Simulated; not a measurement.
# WOCl4, PBE with spin-orbit coupling: a self-consistent calculation at fixed positions

Program: an electronic-structure code (development build), plane waves with its own PAW datasets. The cell matches entry 1537407 of the Crystallography Open Database, at 1.012 times its volume per atom.

## Input

Lengths are in Å, energies in eV and positions fractional. Keys for the starting density, mixing and convergence are left out.

```yaml
crystal:
  lattice:
    - [0.0, 0.0, 4.011042]
    - [4.257026, -4.257026, 2.005521]
    - [4.257026, 4.257026, -2.005521]
  atoms:
    - { symbol: W, position: [0.0, 0.0, 0.0], spin: 1, spin_axis: [0.67086, 0.67086, -0.31605] }
    - { symbol: O, position: [0.545, 0.0, 0.0] }
    - { symbol: Cl, position: [0.3373, 0.8085, 0.3253] }
    - { symbol: Cl, position: [0.1458, 0.6747, 0.8085] }
    - { symbol: Cl, position: [0.8205, 0.1915, 0.6747] }
    - { symbol: Cl, position: [0.012, 0.3253, 0.1915] }
kpoints:
  mp_grid: { grid: [5, 3, 3], shift: [0.5, 0.5, 0.5] }
magnetization:
  noncollinear: true
  spin_orbit: true
scf:
  occupations: { method: fermi_dirac }
hamiltonian:
  pseudopotentials: { kind: paw_fr }
  xc: pbe
basis:
  ecutwfc: 420
```

## Result

- Free energy: -15299.5110 eV per cell, -2549.9185 eV per atom (its zero depends on the PAW datasets)
- Energy extrapolated to zero smearing: -15299.5110 eV per cell
- Valence electrons: 48
- k-points at the start of the run: 45
- Spin: spinor wavefunctions, with every site's spin moment under 0.01 μB

Electrons near each atom are the smooth valence density's integral over a sphere (radii in Å: W 1.40, O 0.95, Cl 1.28). The spheres may overlap, only waves up to 11 Å⁻¹ are summed, and the values aren't ionic charges.

| Atom | Electrons |
|---|---|
| W 1 | 12.77 |
| O 2 | 5.69 |
| Cl 3 | 6.23 |
| Cl 4 | 6.23 |
| Cl 5 | 6.23 |
| Cl 6 | 6.23 |

Long-wave Fourier components of the smooth valence density, as its integral over the cell times exp(-iG·r), in electrons:

| h k l | d, Å | Re | Im |
|---|---|---|---|
| 0 0 1 | 6.020 | 15.8 | 0.00 |
| 0 1 0 | 6.020 | 15.8 | 0.00 |
| 0 1 -1 | 4.257 | 11.4 | 0.00 |
| 0 1 1 | 4.257 | 11.4 | 0.00 |
| 1 0 0 | 3.628 | 10.4 | -2.16 |
| 1 0 -1 | 3.628 | 10.4 | -2.16 |
| 1 1 -1 | 3.628 | 10.4 | -2.16 |
| 1 1 0 | 3.628 | 10.4 | -2.16 |
| 0 0 2 | 3.010 | 2.18 | 0.00 |
| 0 2 0 | 3.010 | 2.18 | 0.00 |
| 1 0 1 | 2.761 | 1.56 | 1.71 |
| 1 0 -2 | 2.761 | -6.74 | 6.16 |
| 1 1 -2 | 2.761 | 1.56 | 1.71 |
| 1 1 1 | 2.761 | -6.74 | 6.16 |

This state isn't known to be the ground state.
